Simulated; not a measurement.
# KC, PBE: a self-consistent calculation at fixed positions

Program: an electronic-structure code (development build), plane waves with its own PAW datasets. The cell is a known structure type with other elements put in, at an estimated volume. It was generated, and needn't be a real material.

## Input

Lengths are in Å, energies in eV and positions fractional. Keys for the starting density, mixing and convergence are left out.

```yaml
crystal:
  lattice:
    - [0.0, 2.767425, 2.767425]
    - [2.767425, 0.0, 2.767425]
    - [2.767425, 2.767425, 0.0]
  atoms:
    - { symbol: K, position: [0.0, 0.0, 0.0] }
    - { symbol: C, position: [0.25, 0.25, 0.25] }
kpoints:
  mp_grid: { grid: [6, 6, 6], shift: [0.0, 0.0, 0.0] }
magnetization:
  spin_polarized: false
scf:
  occupations: { method: fermi_dirac }
  lower_state_search: "off"
hamiltonian:
  pseudopotentials: { kind: paw }
  xc: pbe
basis:
  ecutwfc: 420
```

## Result

- Free energy: -1781.7803 eV per cell, -890.8901 eV per atom (its zero depends on the PAW datasets)
- Energy extrapolated to zero smearing: -1781.7026 eV per cell
- Valence electrons: 13
- k-points at the start of the run: 16
- Spin: not polarised

Electrons near each atom are the smooth valence density's integral over a sphere (radii in Å: K 1.40, C 1.06). The spheres may overlap, only waves up to 11 Å⁻¹ are summed, and the values aren't ionic charges.

| Atom | Electrons |
|---|---|
| K 1 | 8.13 |
| C 2 | 3.23 |

Long-wave Fourier components of the smooth valence density, as its integral over the cell times exp(-iG·r), in electrons:

| h k l | d, Å | Re | Im |
|---|---|---|---|
| 0 0 1 | 3.196 | 5.32 | -2.47 |
| 0 1 0 | 3.196 | 5.32 | -2.47 |
| 1 0 0 | 3.196 | 5.32 | -2.47 |
| 1 1 1 | 3.196 | 5.32 | 2.47 |
| 0 1 1 | 2.767 | 2.67 | 0.00 |
| 1 0 1 | 2.767 | 2.67 | 0.00 |
| 1 1 0 | 2.767 | 2.67 | 0.00 |
| 0 1 -1 | 1.957 | 3.86 | 0.00 |
| 1 0 -1 | 1.957 | 3.86 | 0.00 |
| 1 1 2 | 1.957 | 3.86 | 0.00 |
| 1 2 1 | 1.957 | 3.86 | 0.00 |
| 1 -1 0 | 1.957 | 3.86 | 0.00 |
| 2 1 1 | 1.957 | 3.86 | 0.00 |
| 0 1 2 | 1.669 | 1.94 | 0.65 |

This state isn't known to be the ground state.
